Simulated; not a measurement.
# Sm2Pt4, a composed functional: a self-consistent calculation at fixed positions

Program: an electronic-structure code (development build), plane waves with its own PAW datasets. The cell is a slab in vacuum. It was generated, and needn't be a real material.

## Input

Lengths are in Å, energies in eV and positions fractional. Keys for the starting density, mixing and convergence are left out.

```yaml
crystal:
  lattice:
    - [5.383073, 0.0, 0.0]
    - [0.034955, -7.603485, 0.0]
    - [0.0, 0.0, 18.57005391]
  atoms:
    - { symbol: Sm, position: [0.364585, 0.406196, 0.53521481] }
    - { symbol: Sm, position: [0.853226, 0.60676, 0.54227381] }
    - { symbol: Pt, position: [0.648857, 0.023902, 0.52963688] }
    - { symbol: Pt, position: [0.369321, 0.719673, 0.45772619] }
    - { symbol: Pt, position: [0.091823, 0.029872, 0.53177646] }
    - { symbol: Pt, position: [0.861504, 0.255074, 0.46346965] }
kpoints:
  mp_grid: { grid: [4, 3, 1], shift: [0.0, 0.5, 0.0] }
magnetization:
  spin_polarized: false
scf:
  occupations: { method: fermi_dirac }
  lower_state_search: "off"
hamiltonian:
  pseudopotentials: { kind: paw }
  xc: { exchange: b88, correlation: pbe }
efield:
  axis: 3
  dipole_correction: true
  amplitude: 0.022
basis:
  ecutwfc: 420
```

## Result

- Free energy: -66785.3599 eV per cell, -11130.8933 eV per atom (its zero depends on the PAW datasets)
- Energy extrapolated to zero smearing: -66784.5306 eV per cell
- Valence electrons: 104
- k-points at the start of the run: 7
- Spin: not polarised

Electrons near each atom are the smooth valence density's integral over a sphere (radii in Å: Sm 1.40, Pt 1.40). The spheres may overlap, only waves up to 11 Å⁻¹ are summed, and the values aren't ionic charges.

| Atom | Electrons |
|---|---|
| Sm 1 | 13.78 |
| Sm 2 | 13.72 |
| Pt 3 | 17.00 |
| Pt 4 | 16.72 |
| Pt 5 | 16.98 |
| Pt 6 | 16.98 |

Long-wave Fourier components of the smooth valence density, as its integral over the cell times exp(-iG·r), in electrons:

| h k l | d, Å | Re | Im |
|---|---|---|---|
| 0 0 1 | 18.570 | -99.6 | 5.54 |
| 0 0 2 | 9.285 | 87.6 | -10.3 |
| 0 1 0 | 7.604 | 6.39 | -4.97 |
| 0 1 1 | 7.037 | -5.45 | 7.02 |
| 0 1 -1 | 7.037 | -7.50 | 3.05 |
| 0 0 3 | 6.190 | -70.1 | 13.8 |
| 0 1 2 | 5.883 | 4.79 | -8.95 |
| 0 1 -2 | 5.883 | 8.57 | -1.40 |
| 1 0 0 | 5.383 | 2.40 | 4.97 |
| 1 0 1 | 5.170 | -3.74 | -3.32 |
| 1 0 -1 | 5.170 | -0.89 | -6.33 |
| 0 1 3 | 4.800 | -4.41 | 10.6 |
| 0 1 -3 | 4.800 | -9.41 | 0.08 |
| 1 0 2 | 4.657 | 4.68 | 1.68 |

This state isn't known to be the ground state.
